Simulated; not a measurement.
# Ba2Mn2As2F2, PBE +U: a self-consistent calculation at fixed positions

Program: an electronic-structure code (development build), plane waves with its own PAW datasets. The cell is a slab in vacuum. It was generated, and needn't be a real material.

## Input

Lengths are in Å, energies in eV and positions fractional. Keys for the starting density, mixing and convergence are left out.

```yaml
crystal:
  lattice:
    - [9.546752, 0.0, 0.0]
    - [-0.168087, -4.362581, 0.0]
    - [0.0, 0.0, 19.31271809]
  atoms:
    - { symbol: Ba, position: [0.335972, 0.26663, 0.44362104] }
    - { symbol: Ba, position: [0.649933, 0.715476, 0.55987552] }
    - { symbol: Mn, position: [0.003909, 0.717728, 0.44031647] }
    - { symbol: Mn, position: [0.997172, 0.171258, 0.55057284] }
    - { symbol: As, position: [0.141616, 0.669563, 0.55065767] }
    - { symbol: As, position: [0.855522, 0.233431, 0.4515728] }
    - { symbol: F, position: [0.478553, 0.716863, 0.44012448] }
    - { symbol: F, position: [0.523959, 0.228153, 0.54821608] }
kpoints:
  mp_grid: { grid: [2, 4, 1], shift: [0.0, 0.0, 0.0] }
magnetization:
  spin_polarized: true
scf:
  occupations: { method: cold, width: 0.2788 }
hamiltonian:
  pseudopotentials: { kind: paw }
  xc: pbe
  hubbard: { projectors: atomic, sites: [{ species: Mn, l: d, u_eff: 6.92 }] }
efield:
  axis: 3
  dipole_correction: true
basis:
  ecutwfc: 420
```

## Result

- Free energy: -31026.5801 eV per cell, -3878.3225 eV per atom (its zero depends on the PAW datasets)
- Energy extrapolated to zero smearing: -31026.5632 eV per cell
- Valence electrons: 94
- k-points at the start of the run: 6
- Spin: collinear
- Total spin moment of the cell: about 10.0 μB

Electrons near each atom are the smooth valence density's integral over a sphere (radii in Å: Ba 1.40, Mn 1.40, As 1.40, F 0.96). The spheres may overlap, only waves up to 11 Å⁻¹ are summed, and the values aren't ionic charges. The spin moments are the program's own, from other spheres that don't overlap.

| Atom | Electrons | Spin moment, μB |
|---|---|---|
| Ba 1 | 7.37 | 0.01 |
| Ba 2 | 7.34 | 0.01 |
| Mn 3 | 13.90 | 4.47 |
| Mn 4 | 14.02 | 4.29 |
| As 5 | 14.12 | -0.15 |
| As 6 | 14.16 | -0.14 |
| F 7 | 6.69 | 0.00 |
| F 8 | 6.70 | 0.00 |

Long-wave Fourier components of the smooth valence density, as the integral over the cell of the density times exp(-iG·r), in electrons:

| h k l | d, Å | Re | Im |
|---|---|---|---|
| 0 0 1 | 19.313 | -87.4 | -0.90 |
| 0 0 2 | 9.656 | 69.3 | 1.45 |
| 1 0 0 | 9.540 | 23.4 | -0.27 |
| 1 0 1 | 8.553 | -20.7 | -0.15 |
| 1 0 -1 | 8.553 | -23.3 | 0.58 |
| 1 0 2 | 6.786 | 15.3 | 0.51 |
| 1 0 -2 | 6.786 | 21.0 | -0.62 |
| 0 0 3 | 6.438 | -44.1 | -1.40 |
| 1 0 3 | 5.336 | -7.96 | -0.69 |
| 1 0 -3 | 5.336 | -17.2 | 0.35 |
| 0 0 4 | 4.828 | 17.0 | 0.64 |
| 2 0 0 | 4.770 | 27.0 | -0.89 |
| 2 0 1 | 4.631 | -13.1 | 0.03 |
| 2 0 -1 | 4.631 | -37.4 | 1.49 |

This state isn't known to be the ground state.
